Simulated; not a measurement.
# Pd2Be2, a composed functional: a self-consistent calculation at fixed positions

Program: an electronic-structure code (development build), plane waves with its own PAW datasets. The cell is a known structure type with other elements put in, at an estimated volume. It was generated, and needn't be a real material.

## Input

Lengths are in Å, energies in eV and positions fractional. Keys for the starting density, mixing and convergence are left out.

```yaml
crystal:
  lattice:
    - [3.41084634, 0.0, 0.0]
    - [-1.70542317, 2.95388004, 0.0]
    - [0.0, 0.0, 4.33964068]
  atoms:
    - { symbol: Pd, position: [0.0, 0.0, 0.0], spin: 1.0 }
    - { symbol: Pd, position: [0.0, 0.0, 0.5], spin: -1.0 }
    - { symbol: Be, position: [0.33333, 0.66667, 0.25] }
    - { symbol: Be, position: [0.66666, 0.33333, 0.75] }
kpoints:
  mp_grid: { grid: [4, 4, 3], shift: [0, 0, 0] }
magnetization:
  spin_polarized: true
scf:
  occupations: { method: fermi_dirac, width: 0.0107 }
hamiltonian:
  pseudopotentials: { kind: paw }
  xc:
    exchange: pbe
    correlation: pbe
    exx: { coeff: 0.192, omega: 0.192 }
basis:
  ecutwfc: 420
```

## Result

The hybrid ran on the mesh above. Its free energy and density were then corrected to a 6×6×4 mesh, by adding the change that a PBE run showed between the two meshes.

- Free energy: -14132.1738 eV per cell, -3533.0435 eV per atom (its zero depends on the PAW datasets)
- Valence electrons: 40
- k-points at the start of the run: 9
- Spin: collinear
- Total spin moment of the cell: about 0.1 μB

Electrons near each atom are the smooth valence density's integral over a sphere (radii in Å: Pd 1.40, Be 1.31). The spheres may overlap, only waves up to 11 Å⁻¹ are summed, and the values aren't ionic charges. The spin moments are the program's own, from other spheres that don't overlap.

| Atom | Electrons | Spin moment, μB |
|---|---|---|
| Pd 1 | 18.42 | 0.02 |
| Pd 2 | 18.42 | 0.02 |
| Be 3 | 2.57 | 0.04 |
| Be 4 | 2.57 | 0.04 |

Long-wave Fourier components of the smooth valence density, as its integral over the cell times exp(-iG·r), in electrons:

| h k l | d, Å | Re | Im |
|---|---|---|---|
| 0 1 0 | 2.954 | 22.5 | 0.00 |
| 1 0 0 | 2.954 | 22.5 | 0.00 |
| 1 -1 0 | 2.954 | 22.5 | 0.00 |
| 0 1 1 | 2.442 | 0.40 | 0.00 |
| 0 1 -1 | 2.442 | -0.40 | 0.00 |
| 1 0 1 | 2.442 | -0.40 | 0.00 |
| 1 0 -1 | 2.442 | 0.40 | 0.00 |
| 1 -1 1 | 2.442 | 0.40 | 0.00 |
| 1 -1 -1 | 2.442 | -0.40 | 0.00 |
| 0 0 2 | 2.170 | 16.3 | 0.00 |
| 0 1 2 | 1.749 | 11.7 | 0.00 |
| 0 1 -2 | 1.749 | 11.7 | 0.00 |
| 1 0 2 | 1.749 | 11.7 | 0.00 |
| 1 0 -2 | 1.749 | 11.7 | 0.00 |

This state isn't known to be the ground state.
